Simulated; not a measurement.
# P2CaZn2, a composed functional: a self-consistent calculation at fixed positions

Program: an electronic-structure code (development build), plane waves with its own PAW datasets. The cell is a known structure type with other elements put in, at an estimated volume. It was generated, and needn't be a real material.

## Input

Lengths are in Å, energies in eV and positions fractional. Keys for the starting density, mixing and convergence are left out.

```yaml
crystal:
  lattice:
    - [4.090729, 0.0, 0.0]
    - [-2.045364, 3.542677, 0.0]
    - [0.0, 0.0, 6.889959]
  atoms:
    - { symbol: P, position: [0.3333, 0.6667, 0.2583] }
    - { symbol: P, position: [0.6667, 0.3333, 0.7417] }
    - { symbol: Ca, position: [0.0, 0.0, 0.0] }
    - { symbol: Zn, position: [0.3333, 0.6667, 0.6303] }
    - { symbol: Zn, position: [0.6667, 0.3333, 0.3697] }
kpoints:
  mp_grid: { grid: [3, 3, 2], shift: [0, 0, 0] }
magnetization:
  spin_polarized: false
scf:
  occupations: { method: fermi_dirac, width: 0.015 }
hamiltonian:
  pseudopotentials: { kind: paw }
  xc:
    exchange: pbe
    correlation: pbe
    exx: [{ coeff: 0.31, omega: 0.554 }, { coeff: 0.122 }]
basis:
  ecutwfc: 420
```

## Result

The hybrid ran on the mesh above. Its free energy and density were then corrected to a 5×5×3 mesh, by adding the change that a PBE run showed between the two meshes.

- Free energy: -9972.2622 eV per cell, -1994.4524 eV per atom (its zero depends on the PAW datasets)
- Valence electrons: 44
- k-points at the start of the run: 8
- Spin: not polarised

Electrons near each atom are the smooth valence density's integral over a sphere (radii in Å: P 1.39, Ca 1.40, Zn 1.40). The spheres may overlap, only waves up to 11 Å⁻¹ are summed, and the values aren't ionic charges.

| Atom | Electrons |
|---|---|
| P 1 | 4.65 |
| P 2 | 4.65 |
| Ca 3 | 8.43 |
| Zn 4 | 11.27 |
| Zn 5 | 11.27 |

Long-wave Fourier components of the smooth valence density, as its integral over the cell times exp(-iG·r), in electrons:

| h k l | d, Å | Re | Im |
|---|---|---|---|
| 0 0 1 | 6.890 | -6.90 | 0.00 |
| 0 1 0 | 3.543 | -5.32 | 0.00 |
| 1 0 0 | 3.543 | -5.32 | 0.00 |
| 1 -1 0 | 3.543 | -5.34 | 0.00 |
| 0 0 2 | 3.445 | 0.23 | 0.00 |
| 0 1 1 | 3.151 | 4.37 | 0.00 |
| 0 1 -1 | 3.151 | 19.2 | 0.00 |
| 1 0 1 | 3.151 | 19.2 | 0.00 |
| 1 0 -1 | 3.151 | 4.37 | 0.00 |
| 1 -1 1 | 3.151 | 4.37 | 0.00 |
| 1 -1 -1 | 3.151 | 19.2 | 0.00 |
| 0 1 2 | 2.470 | 19.0 | 0.00 |
| 0 1 -2 | 2.470 | -6.63 | 0.00 |
| 1 0 2 | 2.470 | -6.63 | 0.00 |

This state isn't known to be the ground state.
